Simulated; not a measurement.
# CdS2O6, HSE06: a self-consistent calculation at fixed positions

Program: an electronic-structure code (development build), plane waves with its own PAW datasets. The cell is a known structure type with other elements put in, then strained and with its atoms displaced. It was generated, and needn't be a real material.

## Input

Lengths are in Å, energies in eV and positions fractional. Keys for the starting density, mixing and convergence are left out.

```yaml
crystal:
  lattice:
    - [4.644959, 0.093352, 0.010531]
    - [-2.241635, 4.158551, 0.078831]
    - [0.010616, 0.097893, 4.723625]
  atoms:
    - { symbol: Cd, position: [0.998163, 0.004101, 0.984983] }
    - { symbol: S, position: [0.310997, 0.675148, 0.502484] }
    - { symbol: S, position: [0.659397, 0.324691, 0.501351] }
    - { symbol: O, position: [0.626827, 0.985165, 0.294634] }
    - { symbol: O, position: [0.998498, 0.619537, 0.294151] }
    - { symbol: O, position: [0.371322, 0.378952, 0.27829] }
    - { symbol: O, position: [0.006043, 0.391109, 0.712777] }
    - { symbol: O, position: [0.38097, 0.002919, 0.700402] }
    - { symbol: O, position: [0.617604, 0.626802, 0.710642] }
kpoints:
  mp_grid: { grid: [3, 3, 2], shift: [0, 0, 0] }
magnetization:
  spin_polarized: false
scf:
  occupations: { method: fermi_dirac, width: 0.0163 }
hamiltonian:
  pseudopotentials: { kind: paw }
  xc: hse06
basis:
  ecutwfc: 420
```

## Result

The hybrid ran on the mesh above. Its free energy and density were then corrected to a 4×4×4 mesh, by adding the change that a PBE run showed between the two meshes.

- Free energy: -13453.3611 eV per cell, -1494.8179 eV per atom (its zero depends on the PAW datasets)
- Valence electrons: 68
- k-points at the start of the run: 10
- Spin: not polarised

Electrons near each atom are the smooth valence density's integral over a sphere (radii in Å: Cd 1.40, S 1.32, O 0.95). The spheres may overlap, only waves up to 11 Å⁻¹ are summed, and the values aren't ionic charges.

| Atom | Electrons |
|---|---|
| Cd 1 | 18.70 |
| S 2 | 7.20 |
| S 3 | 6.84 |
| O 4 | 5.77 |
| O 5 | 5.85 |
| O 6 | 5.72 |
| O 7 | 5.85 |
| O 8 | 5.88 |
| O 9 | 5.75 |

Long-wave Fourier components of the smooth valence density, as its integral over the cell times exp(-iG·r), in electrons:

| h k l | d, Å | Re | Im |
|---|---|---|---|
| 0 0 1 | 4.721 | 0.70 | 1.53 |
| 0 1 0 | 4.200 | 7.89 | 0.32 |
| 1 0 0 | 4.132 | 8.22 | -0.26 |
| 1 -1 0 | 3.997 | 7.64 | 1.06 |
| 0 1 1 | 3.203 | 16.6 | 0.40 |
| 1 0 1 | 3.145 | 17.0 | 1.19 |
| 0 1 -1 | 3.076 | 16.1 | -1.87 |
| 1 -1 -1 | 3.076 | 17.5 | 0.20 |
| 1 0 -1 | 3.075 | 16.6 | -0.94 |
| 1 -1 1 | 3.026 | 18.0 | 1.56 |
| 1 1 0 | 2.440 | 2.97 | 0.29 |
| 0 0 2 | 2.360 | -5.33 | 1.69 |
| 1 -2 0 | 2.357 | 4.78 | 1.03 |
| 2 -1 0 | 2.321 | 2.88 | 0.50 |

This state isn't known to be the ground state.
